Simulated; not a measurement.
# Co2F6K2, PBE: a self-consistent calculation at fixed positions

Program: an electronic-structure code (development build), plane waves with its own PAW datasets. The cell is a known structure type with other elements put in, at an estimated volume. It was generated, and needn't be a real material.

## Input

Lengths are in Å, energies in eV and positions fractional. Keys for the starting density, mixing and convergence are left out.

```yaml
crystal:
  lattice:
    - [4.22044111, 0.0, 0.0]
    - [0.0, 4.22044111, 0.0]
    - [0.0, 0.0, 8.44088223]
  atoms:
    - { symbol: Co, position: [0.0, 0.0, 0.0], spin: 3.0 }
    - { symbol: Co, position: [0.0, 0.0, 0.5], spin: -3.0 }
    - { symbol: F, position: [0.5, 0.0, 0.0] }
    - { symbol: F, position: [0.5, 0.0, 0.5] }
    - { symbol: F, position: [0.0, 0.5, 0.0] }
    - { symbol: F, position: [0.0, 0.5, 0.5] }
    - { symbol: F, position: [0.0, 0.0, 0.25] }
    - { symbol: F, position: [0.0, 0.0, 0.75] }
    - { symbol: K, position: [0.5, 0.5, 0.25] }
    - { symbol: K, position: [0.5, 0.5, 0.75] }
kpoints:
  mp_grid: { grid: [4, 4, 2], shift: [0.0, 0.0, 0.5] }
magnetization:
  spin_polarized: true
scf:
  occupations: { method: gaussian, width: 0.0106 }
hamiltonian:
  pseudopotentials: { kind: paw }
  xc: pbe
basis:
  ecutwfc: 420
```

## Result

- Free energy: -18183.1413 eV per cell, -1818.3141 eV per atom (its zero depends on the PAW datasets)
- Energy extrapolated to zero smearing: -18183.1413 eV per cell
- Valence electrons: 94
- k-points at the start of the run: 16 (the crystal's symmetry wasn't imposed)
- Spin: collinear
- Total spin moment of the cell: about 0.0 μB

Electrons near each atom are the smooth valence density's integral over a sphere (radii in Å: Co 1.39, F 0.96, K 1.40). The spheres may overlap, only waves up to 11 Å⁻¹ are summed, and the values aren't ionic charges. The spin moments are the program's own, from other spheres that don't overlap.

| Atom | Electrons | Spin moment, μB |
|---|---|---|
| Co 1 | 16.16 | 2.58 |
| Co 2 | 16.16 | -2.58 |
| F 3 | 6.69 | 0.07 |
| F 4 | 6.69 | -0.07 |
| F 5 | 6.69 | 0.07 |
| F 6 | 6.69 | -0.07 |
| F 7 | 6.68 | 0.00 |
| F 8 | 6.68 | 0.00 |
| K 9 | 7.82 | 0.00 |
| K 10 | 7.82 | 0.00 |

Long-wave Fourier components of the smooth valence density, as its integral over the cell times exp(-iG·r), in electrons:

| h k l | d, Å | Re | Im |
|---|---|---|---|
| 0 0 2 | 4.220 | 27.9 | 0.00 |
| 0 1 0 | 4.220 | 27.9 | 0.00 |
| 1 0 0 | 4.220 | 27.9 | 0.00 |
| 0 1 1 | 3.775 | 0.03 | 0.00 |
| 0 1 -1 | 3.775 | -0.03 | 0.00 |
| 0 1 2 | 2.984 | 23.8 | 0.00 |
| 0 1 -2 | 2.984 | 23.8 | 0.00 |
| 1 0 2 | 2.984 | 23.8 | 0.00 |
| 1 0 -2 | 2.984 | 23.7 | 0.00 |
| 1 1 0 | 2.984 | 23.8 | 0.00 |
| 1 -1 0 | 2.984 | 23.8 | 0.00 |
| 1 1 1 | 2.814 | 0.05 | 0.00 |
| 1 1 -1 | 2.814 | 0.03 | 0.00 |
| 1 -1 1 | 2.814 | -0.05 | 0.00 |

This state isn't known to be the ground state.
